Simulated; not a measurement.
# Ca4Pb4Zn2, PBE: a self-consistent calculation at fixed positions

Program: an electronic-structure code (development build), plane waves with its own PAW datasets. The cell is a known structure type with other elements put in, at an estimated volume. It was generated, and needn't be a real material.

## Input

Lengths are in Å, energies in eV and positions fractional. Keys for the starting density, mixing and convergence are left out.

```yaml
crystal:
  lattice:
    - [0.0, 0.0, 6.760035]
    - [6.830125, -3.471086, 3.380018]
    - [6.830125, 3.471086, -3.380018]
  atoms:
    - { symbol: Ca, position: [0.29327, 0.07086, 0.6574] }
    - { symbol: Ca, position: [0.70673, 0.92914, 0.3426] }
    - { symbol: Ca, position: [0.20673, 0.6574, 0.07086] }
    - { symbol: Ca, position: [0.79327, 0.3426, 0.92914] }
    - { symbol: Pb, position: [0.28871, 0.82502, 0.40244] }
    - { symbol: Pb, position: [0.71129, 0.17498, 0.59756] }
    - { symbol: Pb, position: [0.21129, 0.40244, 0.82502] }
    - { symbol: Pb, position: [0.78871, 0.59756, 0.17498] }
    - { symbol: Zn, position: [0.25, 0.5, 0.5] }
    - { symbol: Zn, position: [0.75, 0.5, 0.5] }
kpoints:
  mp_grid: { grid: [4, 3, 3], shift: [0.0, 0.0, 0.0] }
magnetization:
  spin_polarized: false
scf:
  occupations: { method: fermi_dirac, width: 0.1 }
  lower_state_search: "off"
hamiltonian:
  pseudopotentials: { kind: paw }
  xc: pbe
basis:
  ecutwfc: 420
```

## Result

- Free energy: -61534.0729 eV per cell, -6153.4073 eV per atom (its zero depends on the PAW datasets)
- Energy extrapolated to zero smearing: -61533.9692 eV per cell
- Valence electrons: 120
- k-points at the start of the run: 14
- Spin: not polarised

Electrons near each atom are the smooth valence density's integral over a sphere (radii in Å: Ca 1.40, Pb 1.40, Zn 1.40). The spheres may overlap, only waves up to 11 Å⁻¹ are summed, and the values aren't ionic charges.

| Atom | Electrons |
|---|---|
| Ca 1 | 8.35 |
| Ca 2 | 8.35 |
| Ca 3 | 8.35 |
| Ca 4 | 8.35 |
| Pb 5 | 12.13 |
| Pb 6 | 12.13 |
| Pb 7 | 12.13 |
| Pb 8 | 12.13 |
| Zn 9 | 11.34 |
| Zn 10 | 11.34 |

Long-wave Fourier components of the smooth valence density, as its integral over the cell times exp(-iG·r), in electrons:

| h k l | d, Å | Re | Im |
|---|---|---|---|
| 0 1 1 | 6.830 | 24.4 | 0.00 |
| 0 0 1 | 6.189 | -24.6 | 0.00 |
| 0 1 0 | 6.189 | -24.6 | 0.00 |
| 1 -1 -1 | 3.951 | 10.9 | 0.00 |
| 1 0 -2 | 3.951 | -10.9 | 0.00 |
| 1 1 1 | 3.951 | -10.9 | 0.00 |
| 1 2 0 | 3.951 | 10.9 | 0.00 |
| 0 1 2 | 3.808 | -19.8 | 0.00 |
| 0 2 1 | 3.808 | -19.8 | 0.00 |
| 0 1 -1 | 3.471 | -33.5 | 0.00 |
| 0 2 2 | 3.415 | -38.0 | 0.00 |
| 2 1 -1 | 3.380 | 40.0 | 0.00 |
| 0 0 2 | 3.094 | 15.8 | 0.00 |
| 0 2 0 | 3.094 | 15.8 | 0.00 |

This state isn't known to be the ground state.
